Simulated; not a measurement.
# LuN, PBE: a self-consistent calculation at fixed positions

Program: an electronic-structure code (development build), plane waves with its own PAW datasets. The cell is a known structure type with other elements put in, at an estimated volume. It was generated, and needn't be a real material.

## Input

Lengths are in Å, energies in eV and positions fractional. Keys for the starting density, mixing and convergence are left out.

```yaml
crystal:
  lattice:
    - [0.0, 2.350701, 2.350701]
    - [2.350701, 0.0, 2.350701]
    - [2.350701, 2.350701, 0.0]
  atoms:
    - { symbol: Lu, position: [0.0, 0.0, 0.0] }
    - { symbol: "N", position: [0.5, 0.5, 0.5] }
kpoints:
  mp_grid: { grid: [7, 7, 7], shift: [0.0, 0.0, 0.0] }
magnetization:
  spin_polarized: false
scf:
  occupations: { method: methfessel_paxton, width: 0.0127 }
  lower_state_search: "off"
hamiltonian:
  pseudopotentials: { kind: paw }
  xc: pbe
basis:
  ecutwfc: 420
```

## Result

- Free energy: -15119.9227 eV per cell, -7559.9614 eV per atom (its zero depends on the PAW datasets)
- Energy extrapolated to zero smearing: -15119.9227 eV per cell
- Valence electrons: 30
- k-points at the start of the run: 20
- Spin: not polarised

Electrons near each atom are the smooth valence density's integral over a sphere (radii in Å: Lu 1.40, N 1.02). The spheres may overlap, only waves up to 11 Å⁻¹ are summed, and the values aren't ionic charges.

| Atom | Electrons |
|---|---|
| Lu 1 | 23.20 |
| N 2 | 4.93 |

Long-wave Fourier components of the smooth valence density, as its integral over the cell times exp(-iG·r), in electrons:

| h k l | d, Å | Re | Im |
|---|---|---|---|
| 0 0 1 | 2.714 | 13.0 | 0.00 |
| 0 1 0 | 2.714 | 13.0 | 0.00 |
| 1 0 0 | 2.714 | 13.0 | 0.00 |
| 1 1 1 | 2.714 | 13.0 | 0.00 |
| 0 1 1 | 2.351 | 17.3 | 0.00 |
| 1 0 1 | 2.351 | 17.3 | 0.00 |
| 1 1 0 | 2.351 | 17.3 | 0.00 |
| 0 1 -1 | 1.662 | 11.3 | 0.00 |
| 1 0 -1 | 1.662 | 11.3 | 0.00 |
| 1 1 2 | 1.662 | 11.3 | 0.00 |
| 1 2 1 | 1.662 | 11.3 | 0.00 |
| 1 -1 0 | 1.662 | 11.3 | 0.00 |
| 2 1 1 | 1.662 | 11.3 | 0.00 |
| 0 1 2 | 1.417 | 6.93 | 0.00 |

This state isn't known to be the ground state.
